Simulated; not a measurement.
# PrMn2Si2, PBE +U: a self-consistent calculation at fixed positions

Program: an electronic-structure code (development build), plane waves with its own PAW datasets. The cell matches entry 1008545 of the Crystallography Open Database, at 1.034 times its volume per atom.

## Input

Lengths are in Å, energies in eV and positions fractional. Keys for the starting density, mixing and convergence are left out.

```yaml
crystal:
  lattice:
    - [-2.031955, 2.031955, 5.33445066]
    - [2.031955, -2.031955, 5.33445066]
    - [2.031955, 2.031955, -5.33445066]
  atoms:
    - { symbol: Pr, position: [0.0, 0.0, 0.0], spin: 2.0 }
    - { symbol: Mn, position: [0.75, 0.25, 0.5], spin: -4.5 }
    - { symbol: Mn, position: [0.25, 0.75, 0.5], spin: 4.5 }
    - { symbol: Si, position: [0.3807, 0.3807, 0.0] }
    - { symbol: Si, position: [0.6193, 0.6193, 0.0] }
kpoints:
  mp_grid: { grid: [5, 5, 6], shift: [0.0, 0.0, 0.0] }
magnetization:
  spin_polarized: true
scf:
  occupations: { method: fermi_dirac }
hamiltonian:
  pseudopotentials: { kind: paw }
  xc: pbe
  hubbard:
    projectors: all-electron-ortho-atomic
    sites:
      - { species: Mn, l: d, u_eff: 2.76 }
      - { species: Pr, l: f, u_eff: 5.76 }
basis:
  ecutwfc: 420
```

## Result

- Free energy: -16002.4523 eV per cell, -3200.4905 eV per atom (its zero depends on the PAW datasets)
- Energy extrapolated to zero smearing: -16002.4046 eV per cell
- Valence electrons: 51
- k-points at the start of the run: 76 (the crystal's symmetry wasn't imposed)
- Spin: collinear
- Total spin moment of the cell: about 2.1 μB

Electrons near each atom are the smooth valence density's integral over a sphere (radii in Å: Pr 1.40, Mn 1.40, Si 1.40). The spheres may overlap, only waves up to 11 Å⁻¹ are summed, and the values aren't ionic charges. The spin moments are the program's own, from other spheres that don't overlap.

| Atom | Electrons | Spin moment, μB |
|---|---|---|
| Pr 1 | 10.42 | 2.01 |
| Mn 2 | 14.48 | -3.64 |
| Mn 3 | 14.48 | 3.64 |
| Si 4 | 3.64 | -0.01 |
| Si 5 | 3.64 | -0.01 |

Long-wave Fourier components of the smooth valence density, as its integral over the cell times exp(-iG·r), in electrons:

| h k l | d, Å | Re | Im |
|---|---|---|---|
| 1 1 -1 | 5.335 | -16.3 | 0.00 |
| 1 0 -1 | 3.798 | 4.68 | 0.00 |
| 0 1 0 | 3.798 | 4.68 | 0.00 |
| 0 1 -1 | 3.798 | 4.68 | 0.00 |
| 1 0 0 | 3.798 | 4.68 | 0.00 |
| 0 0 1 | 2.874 | -13.1 | 0.00 |
| 1 -1 0 | 2.874 | -13.1 | 0.00 |
| 2 1 -2 | 2.676 | 5.64 | 0.00 |
| 1 2 -2 | 2.676 | 5.64 | 0.00 |
| 1 2 -1 | 2.676 | 5.64 | 0.00 |
| 2 1 -1 | 2.676 | 5.64 | 0.00 |
| 2 2 -2 | 2.667 | 22.1 | 0.00 |
| 2 0 -1 | 2.530 | 22.7 | 0.00 |
| 0 2 -1 | 2.530 | 22.7 | 0.00 |

This state isn't known to be the ground state. An open f shell has many self-consistent states, and a run often ends in a higher one.
